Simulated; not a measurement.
# Cs2PtBr6, PBE: a self-consistent calculation at fixed positions

Program: an electronic-structure code (development build), plane waves with its own PAW datasets. The cell is a known structure type with other elements put in, at an estimated volume. It was generated, and needn't be a real material.

## Input

Lengths are in Å, energies in eV and positions fractional. Keys for the starting density, mixing and convergence are left out.

```yaml
crystal:
  lattice:
    - [0.0, 5.308089, 5.308089]
    - [5.308089, 0.0, 5.308089]
    - [5.308089, 5.308089, 0.0]
  atoms:
    - { symbol: Cs, position: [0.25, 0.25, 0.25] }
    - { symbol: Cs, position: [0.75, 0.75, 0.75] }
    - { symbol: Pt, position: [0.0, 0.0, 0.0] }
    - { symbol: Br, position: [0.76, 0.24, 0.24] }
    - { symbol: Br, position: [0.24, 0.76, 0.24] }
    - { symbol: Br, position: [0.24, 0.76, 0.76] }
    - { symbol: Br, position: [0.76, 0.24, 0.76] }
    - { symbol: Br, position: [0.24, 0.24, 0.76] }
    - { symbol: Br, position: [0.76, 0.76, 0.24] }
kpoints:
  mp_grid: { grid: [3, 3, 3], shift: [0.0, 0.0, 0.0] }
magnetization:
  spin_polarized: false
scf:
  occupations: { method: gaussian, width: 0.2562 }
  lower_state_search: "off"
hamiltonian:
  pseudopotentials: { kind: paw }
  xc: pbe
basis:
  ecutwfc: 420
```

## Result

- Free energy: -40573.0442 eV per cell, -4508.1160 eV per atom (its zero depends on the PAW datasets)
- Energy extrapolated to zero smearing: -40573.0441 eV per cell
- Valence electrons: 78
- k-points at the start of the run: 4
- Spin: not polarised

Electrons near each atom are the smooth valence density's integral over a sphere (radii in Å: Cs 1.40, Pt 1.40, Br 1.40). The spheres may overlap, only waves up to 11 Å⁻¹ are summed, and the values aren't ionic charges.

| Atom | Electrons |
|---|---|
| Cs 1 | 6.69 |
| Cs 2 | 6.69 |
| Pt 3 | 16.85 |
| Br 4 | 6.05 |
| Br 5 | 6.05 |
| Br 6 | 6.05 |
| Br 7 | 6.05 |
| Br 8 | 6.05 |
| Br 9 | 6.05 |

Long-wave Fourier components of the smooth valence density, as its integral over the cell times exp(-iG·r), in electrons:

| h k l | d, Å | Re | Im |
|---|---|---|---|
| 0 0 1 | 6.129 | 17.8 | 0.00 |
| 0 1 0 | 6.129 | 17.8 | 0.00 |
| 1 0 0 | 6.129 | 17.8 | 0.00 |
| 1 1 1 | 6.129 | 17.8 | 0.00 |
| 0 1 1 | 5.308 | 13.4 | 0.00 |
| 1 0 1 | 5.308 | 13.4 | 0.00 |
| 1 1 0 | 5.308 | 13.4 | 0.00 |
| 1 2 1 | 3.753 | 13.3 | 0.00 |
| 2 1 1 | 3.753 | 13.3 | 0.00 |
| 0 1 -1 | 3.753 | 13.3 | 0.00 |
| 1 0 -1 | 3.753 | 13.3 | 0.00 |
| 1 1 2 | 3.753 | 13.3 | 0.00 |
| 1 -1 0 | 3.753 | 13.3 | 0.00 |
| 0 1 2 | 3.201 | 11.0 | 0.00 |

This state isn't known to be the ground state.
